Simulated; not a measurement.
# Si2O8Co4, r2SCAN: a self-consistent calculation at fixed positions

Program: an electronic-structure code (development build), plane waves with its own PAW datasets. The cell is a slab in vacuum. It was generated, and needn't be a real material.

## Input

Lengths are in Å, energies in eV and positions fractional. Keys for the starting density, mixing and convergence are left out.

```yaml
crystal:
  lattice:
    - [5.813498, 0.0, 0.0]
    - [2.923589, -5.013792, 0.0]
    - [0.0, 0.0, 21.3108356]
  atoms:
    - { symbol: Si, position: [0.330782, 0.278699, 0.60114187] }
    - { symbol: Si, position: [0.279415, 0.318579, 0.43208548] }
    - { symbol: O, position: [0.483419, 0.488239, 0.46369066] }
    - { symbol: O, position: [0.990886, 0.007605, 0.46314513] }
    - { symbol: O, position: [0.960057, 0.469463, 0.45277016] }
    - { symbol: O, position: [0.150876, 0.627265, 0.57365512] }
    - { symbol: O, position: [0.658725, 0.629091, 0.57825003] }
    - { symbol: O, position: [0.161335, 0.152348, 0.56960195] }
    - { symbol: O, position: [0.482191, 0.999115, 0.44184663] }
    - { symbol: O, position: [0.630948, 0.121183, 0.56847447] }
    - { symbol: Co, position: [0.841623, 0.767538, 0.50755929] }
    - { symbol: Co, position: [0.710727, 0.620523, 0.39885813] }
    - { symbol: Co, position: [0.310979, 0.825354, 0.5059098] }
    - { symbol: Co, position: [0.812968, 0.293798, 0.51580904] }
kpoints:
  mp_grid: { grid: [4, 4, 1], shift: [0.0, 0.0, 0.0] }
magnetization:
  spin_polarized: false
scf:
  occupations: { method: gaussian, width: 0.2036 }
  lower_state_search: "off"
hamiltonian:
  pseudopotentials: { kind: paw }
  xc: r2scan
efield:
  axis: 3
  dipole_correction: true
  amplitude: 0.084
basis:
  ecutwfc: 500
```

## Result

- Free energy: -26340.6297 eV per cell, -1881.4736 eV per atom (its zero depends on the PAW datasets)
- Energy extrapolated to zero smearing: -26340.5171 eV per cell
- Valence electrons: 124
- k-points at the start of the run: 10
- Spin: not polarised

Electrons near each atom are the smooth valence density's integral over a sphere (radii in Å: Si 1.40, O 0.95, Co 1.39). The spheres may overlap, only waves up to 11 Å⁻¹ are summed, and the values aren't ionic charges.

| Atom | Electrons |
|---|---|
| Si 1 | 5.04 |
| Si 2 | 4.88 |
| O 3 | 5.64 |
| O 4 | 5.66 |
| O 5 | 5.96 |
| O 6 | 5.56 |
| O 7 | 5.40 |
| O 8 | 5.76 |
| O 9 | 5.77 |
| O 10 | 5.72 |
| Co 11 | 16.51 |
| Co 12 | 16.78 |
| Co 13 | 16.78 |
| Co 14 | 16.93 |

Long-wave Fourier components of the smooth valence density, as the integral over the cell of the density times exp(-iG·r), in electrons:

| h k l | d, Å | Re | Im |
|---|---|---|---|
| 0 0 1 | 21.311 | -115 | -2.25 |
| 0 0 2 | 10.655 | 91.4 | 2.75 |
| 0 0 3 | 7.104 | -60.9 | -0.70 |
| 0 0 4 | 5.328 | 32.4 | -3.34 |
| 1 1 0 | 5.037 | -2.78 | -22.7 |
| 1 0 0 | 5.022 | 2.58 | 22.7 |
| 0 1 0 | 5.014 | -8.08 | 17.7 |
| 1 1 1 | 4.902 | -7.30 | 25.3 |
| 1 1 -1 | 4.902 | 7.96 | 15.3 |
| 1 0 1 | 4.888 | 3.76 | -17.9 |
| 1 0 -1 | 4.888 | -11.0 | -22.8 |
| 0 1 1 | 4.880 | 11.6 | -10.7 |
| 0 1 -1 | 4.880 | -0.24 | -21.9 |
| 1 1 2 | 4.554 | 17.9 | -22.3 |

This state isn't known to be the ground state. Spin polarisation was switched off, and a magnetic state may lie much lower.
